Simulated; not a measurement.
# Au6Ge2Dy2, PBE: a self-consistent calculation at fixed positions

Program: an electronic-structure code (development build), plane waves with its own PAW datasets. The cell is a slab in vacuum. It was generated, and needn't be a real material.

## Input

Lengths are in Å, energies in eV and positions fractional. Keys for the starting density, mixing and convergence are left out.

```yaml
crystal:
  lattice:
    - [5.429669, 0.0, 0.0]
    - [0.348787, -6.005489, 0.0]
    - [0.0, 0.0, 16.765739]
  atoms:
    - { symbol: Au, position: [0.553013, 0.502449, 0.231225] }
    - { symbol: Au, position: [0.540309, 0.015741, 0.252361] }
    - { symbol: Au, position: [0.486366, 0.964466, 0.05828] }
    - { symbol: Au, position: [0.53066, 0.510717, 0.026183] }
    - { symbol: Au, position: [0.817972, 0.264923, 0.344392] }
    - { symbol: Au, position: [0.187742, 0.737386, 0.123297] }
    - { symbol: Ge, position: [0.342932, 0.275629, 0.333642] }
    - { symbol: Ge, position: [0.767199, 0.757626, 0.140337] }
    - { symbol: Dy, position: [0.019176, 0.771937, 0.335247] }
    - { symbol: Dy, position: [0.050479, 0.268004, 0.128092] }
kpoints:
  mp_grid: { grid: [4, 3, 1], shift: [0.0, 0.0, 0.0] }
magnetization:
  spin_polarized: false
scf:
  occupations: { method: fermi_dirac }
  lower_state_search: "off"
hamiltonian:
  pseudopotentials: { kind: paw }
  xc: pbe
basis:
  ecutwfc: 420
```

## Result

- Free energy: -108689.3623 eV per cell, -10868.9362 eV per atom (its zero depends on the PAW datasets)
- Energy extrapolated to zero smearing: -108688.4904 eV per cell
- Valence electrons: 182
- k-points at the start of the run: 7
- Spin: not polarised

Electrons near each atom are the smooth valence density's integral over a sphere (radii in Å: Au 1.40, Ge 1.40, Dy 1.40). The spheres may overlap, only waves up to 11 Å⁻¹ are summed, and the values aren't ionic charges.

| Atom | Electrons |
|---|---|
| Au 1 | 17.94 |
| Au 2 | 17.98 |
| Au 3 | 17.98 |
| Au 4 | 17.72 |
| Au 5 | 17.87 |
| Au 6 | 18.11 |
| Ge 7 | 13.14 |
| Ge 8 | 13.38 |
| Dy 9 | 17.75 |
| Dy 10 | 17.76 |

Long-wave Fourier components of the smooth valence density, as its integral over the cell times exp(-iG·r), in electrons:

| h k l | d, Å | Re | Im |
|---|---|---|---|
| 0 0 1 | 16.766 | 46.2 | -129 |
| 0 0 2 | 8.383 | -30.0 | -26.2 |
| 0 1 0 | 6.005 | -4.38 | 3.30 |
| 0 1 1 | 5.654 | -5.42 | 19.1 |
| 0 1 -1 | 5.654 | -3.79 | 19.5 |
| 0 0 3 | 5.589 | 27.6 | -23.6 |
| 1 0 0 | 5.420 | -23.1 | 5.56 |
| 1 0 1 | 5.158 | -18.4 | 2.02 |
| 1 0 -1 | 5.158 | -30.5 | -14.6 |
| 0 1 2 | 4.882 | 21.1 | 7.86 |
| 0 1 -2 | 4.882 | -28.0 | 6.95 |
| 1 0 2 | 4.552 | -13.5 | 1.26 |
| 1 0 -2 | 4.552 | 5.06 | -18.5 |
| 0 0 4 | 4.191 | -24.1 | -45.9 |

This state isn't known to be the ground state.
